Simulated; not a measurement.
# Li6Ce2Sb4, PBE +U: a self-consistent calculation at fixed positions

Program: an electronic-structure code (development build), plane waves with its own PAW datasets. The cell is a known structure type with other elements put in, at an estimated volume. It was generated, and needn't be a real material.

## Input

Lengths are in Å, energies in eV and positions fractional. Keys for the starting density, mixing and convergence are left out.

```yaml
crystal:
  lattice:
    - [4.61773631, 0.0, 0.0]
    - [-4.61773631, 7.99816255, 0.0]
    - [0.0, 0.0, 7.31065717]
  atoms:
    - { symbol: Li, position: [0.3333, 0.33335, 0.647] }
    - { symbol: Li, position: [0.3333, 0.83335, 0.647] }
    - { symbol: Li, position: [0.6667, 0.16665, 0.353] }
    - { symbol: Li, position: [0.6667, 0.66665, 0.353] }
    - { symbol: Li, position: [0.0, 0.0, 0.5] }
    - { symbol: Li, position: [0.0, 0.5, 0.5] }
    - { symbol: Ce, position: [0.0, 0.0, 0.0], spin: 1.0 }
    - { symbol: Ce, position: [0.0, 0.5, 0.0], spin: 1.0 }
    - { symbol: Sb, position: [0.3333, 0.33335, 0.24492] }
    - { symbol: Sb, position: [0.3333, 0.83335, 0.24492] }
    - { symbol: Sb, position: [0.6667, 0.16665, 0.75508] }
    - { symbol: Sb, position: [0.6667, 0.66665, 0.75508] }
kpoints:
  mp_grid: { grid: [5, 3, 3], shift: [0.5, 0.0, 0.0] }
magnetization:
  spin_polarized: true
scf:
  occupations: { method: gaussian, width: 0.0218 }
  lower_state_search: full
hamiltonian:
  pseudopotentials: { kind: paw }
  xc: pbe
  hubbard:
    projectors: all-electron-ortho-atomic
    sites: [{ species: Ce, l: f, u: 4.48, j: 0.55 }]
basis:
  ecutwfc: 420
```

## Result

- Free energy: -40326.2159 eV per cell, -3360.5180 eV per atom (its zero depends on the PAW datasets)
- Energy extrapolated to zero smearing: -40326.2159 eV per cell
- Valence electrons: 102
- k-points at the start of the run: 23 (the crystal's symmetry wasn't imposed)
- Spin: collinear
- Total spin moment of the cell: about 0.0 μB

Electrons near each atom are the smooth valence density's integral over a sphere (radii in Å: Li 1.40, Ce 1.40, Sb 1.40). The spheres may overlap, only waves up to 11 Å⁻¹ are summed, and the values aren't ionic charges. The spin moments are the program's own, from other spheres that don't overlap.

| Atom | Electrons | Spin moment, μB |
|---|---|---|
| Li 1 | 2.75 | 0.00 |
| Li 2 | 2.75 | 0.00 |
| Li 3 | 2.75 | 0.00 |
| Li 4 | 2.75 | 0.00 |
| Li 5 | 2.50 | 0.00 |
| Li 6 | 2.50 | 0.00 |
| Ce 7 | 9.30 | -1.01 |
| Ce 8 | 9.30 | 1.01 |
| Sb 9 | 13.25 | 0.00 |
| Sb 10 | 13.25 | 0.00 |
| Sb 11 | 13.25 | 0.00 |
| Sb 12 | 13.25 | 0.00 |

Long-wave Fourier components of the smooth valence density, as its integral over the cell times exp(-iG·r), in electrons:

| h k l | d, Å | Re | Im |
|---|---|---|---|
| 0 0 1 | 7.311 | 9.88 | 0.00 |
| 0 2 0 | 3.999 | -8.65 | 0.00 |
| 1 0 0 | 3.999 | -8.64 | 0.00 |
| 1 -2 0 | 3.999 | -8.68 | 0.00 |
| 0 0 2 | 3.655 | -27.5 | 0.00 |
| 0 2 1 | 3.509 | 38.6 | 0.00 |
| 0 2 -1 | 3.509 | -20.0 | 0.00 |
| 1 0 1 | 3.509 | -20.0 | 0.00 |
| 1 0 -1 | 3.509 | 38.6 | 0.00 |
| 1 -2 1 | 3.509 | 38.6 | 0.00 |
| 1 -2 -1 | 3.509 | -20.0 | 0.00 |
| 0 2 2 | 2.698 | 35.7 | 0.00 |
| 0 2 -2 | 2.698 | 20.3 | 0.00 |
| 1 0 2 | 2.698 | 20.3 | 0.00 |

This state isn't known to be the ground state. An open f shell has many self-consistent states, and a run often ends in a higher one.
